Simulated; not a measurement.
# Tl2Sn2, a composed functional: a self-consistent calculation at fixed positions

Program: an electronic-structure code (development build), plane waves with its own PAW datasets. The cell matches entry 1539744 of the Crystallography Open Database, at 0.974 times its volume per atom.

## Input

Lengths are in Å, energies in eV and positions fractional. Keys for the starting density, mixing and convergence are left out.

```yaml
crystal:
  lattice:
    - [5.067824, 0.0, 0.0]
    - [0.0, 5.067824, 0.0]
    - [0.0, 0.0, 4.337192]
  atoms:
    - { symbol: Tl, position: [0.5, 0.5, 0.0] }
    - { symbol: Sn, position: [0.0, 0.5, 0.5] }
    - { symbol: Sn, position: [0.5, 0.0, 0.5] }
    - { symbol: Tl, position: [0.0, 0.0, 0.0] }
kpoints:
  mp_grid: { grid: [4, 4, 4], shift: [0.0, 0.0, 0.5] }
magnetization:
  spin_polarized: false
scf:
  occupations: { method: fermi_dirac }
  lower_state_search: "off"
hamiltonian:
  pseudopotentials: { kind: paw }
  xc: { exchange: pbe, correlation: pbe }
basis:
  ecutwfc: 420
```

## Result

- Free energy: -34936.5200 eV per cell, -8734.1300 eV per atom (its zero depends on the PAW datasets)
- Energy extrapolated to zero smearing: -34936.4932 eV per cell
- Valence electrons: 54
- k-points at the start of the run: 12
- Spin: not polarised

Electrons near each atom are the smooth valence density's integral over a sphere (radii in Å: Tl 1.40, Sn 1.40). The spheres may overlap, only waves up to 11 Å⁻¹ are summed, and the values aren't ionic charges.

| Atom | Electrons |
|---|---|
| Tl 1 | 11.28 |
| Sn 2 | 12.10 |
| Sn 3 | 12.10 |
| Tl 4 | 11.28 |

Long-wave Fourier components of the smooth valence density, as its integral over the cell times exp(-iG·r), in electrons:

| h k l | d, Å | Re | Im |
|---|---|---|---|
| 0 0 1 | 4.337 | -2.19 | 0.00 |
| 1 1 0 | 3.583 | -2.25 | 0.00 |
| 1 -1 0 | 3.583 | -2.25 | 0.00 |
| 1 1 1 | 2.763 | 27.6 | 0.00 |
| 1 1 -1 | 2.763 | 27.6 | 0.00 |
| 1 -1 1 | 2.763 | 27.6 | 0.00 |
| 1 -1 -1 | 2.763 | 27.6 | 0.00 |
| 0 2 0 | 2.534 | 25.0 | 0.00 |
| 2 0 0 | 2.534 | 25.0 | 0.00 |
| 0 2 1 | 2.188 | -2.75 | 0.00 |
| 0 2 -1 | 2.188 | -2.75 | 0.00 |
| 2 0 1 | 2.188 | -2.75 | 0.00 |
| 2 0 -1 | 2.188 | -2.75 | 0.00 |
| 0 0 2 | 2.169 | 20.3 | 0.00 |

This state isn't known to be the ground state.
